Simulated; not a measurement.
# F2Fe2S6, BLYP: a self-consistent calculation at fixed positions

Program: an electronic-structure code (development build), plane waves with its own PAW datasets. The cell is a known structure type with other elements put in, at an estimated volume. It was generated, and needn't be a real material.

## Input

Lengths are in Å, energies in eV and positions fractional. Keys for the starting density, mixing and convergence are left out.

```yaml
crystal:
  lattice:
    - [5.78327534, 0.0, 0.0]
    - [2.89163767, -5.00944281, 0.0]
    - [1.95166539, 0.0, -6.30483272]
  atoms:
    - { symbol: F, position: [0.0571, 0.0, 0.8292] }
    - { symbol: F, position: [0.9429, 0.0, 0.1708] }
    - { symbol: Fe, position: [0.3328, 0.3344, 0.0] }
    - { symbol: Fe, position: [0.6672, 0.6656, 0.0] }
    - { symbol: S, position: [0.7508, 0.0, 0.7526] }
    - { symbol: S, position: [0.2492, 0.0, 0.2474] }
    - { symbol: S, position: [0.414, 0.6682, 0.7521] }
    - { symbol: S, position: [0.9178, 0.6682, 0.2479] }
    - { symbol: S, position: [0.586, 0.3318, 0.2479] }
    - { symbol: S, position: [0.0822, 0.3318, 0.7521] }
kpoints:
  mp_grid: { grid: [4, 4, 3], shift: [0.0, 0.5, 0.0] }
magnetization:
  spin_polarized: false
scf:
  occupations: { method: gaussian, width: 0.0523 }
  lower_state_search: "off"
hamiltonian:
  pseudopotentials: { kind: paw }
  xc: blyp
basis:
  ecutwfc: 420
```

## Result

- Free energy: -16029.0652 eV per cell, -1602.9065 eV per atom (its zero depends on the PAW datasets)
- Energy extrapolated to zero smearing: -16029.0619 eV per cell
- Valence electrons: 82
- k-points at the start of the run: 16
- Spin: not polarised

Electrons near each atom are the smooth valence density's integral over a sphere (radii in Å: F 0.96, Fe 1.40, S 1.32). The spheres may overlap, only waves up to 11 Å⁻¹ are summed, and the values aren't ionic charges.

| Atom | Electrons |
|---|---|
| F 1 | 6.67 |
| F 2 | 6.67 |
| Fe 3 | 15.47 |
| Fe 4 | 15.47 |
| S 5 | 5.11 |
| S 6 | 5.11 |
| S 7 | 5.11 |
| S 8 | 5.11 |
| S 9 | 5.11 |
| S 10 | 5.11 |

Long-wave Fourier components of the smooth valence density, as its integral over the cell times exp(-iG·r), in electrons:

| h k l | d, Å | Re | Im |
|---|---|---|---|
| 0 0 1 | 6.305 | 35.8 | 0.00 |
| 0 1 0 | 5.009 | -1.47 | 0.00 |
| 1 0 0 | 4.838 | -1.99 | 0.00 |
| 1 1 0 | 4.838 | -1.99 | 0.00 |
| 1 0 1 | 4.432 | -4.15 | 0.00 |
| 1 1 1 | 4.432 | -4.15 | 0.00 |
| 0 1 1 | 3.922 | -7.42 | 0.00 |
| 0 1 -1 | 3.922 | -7.42 | 0.00 |
| 1 0 -1 | 3.433 | -10.6 | 0.00 |
| 1 1 -1 | 3.433 | -10.6 | 0.00 |
| 0 0 2 | 3.152 | 1.42 | 0.00 |
| 1 0 2 | 3.023 | -13.7 | 0.00 |
| 1 1 2 | 3.023 | -13.7 | 0.00 |
| 2 1 1 | 2.860 | 31.9 | 0.00 |

This state isn't known to be the ground state.
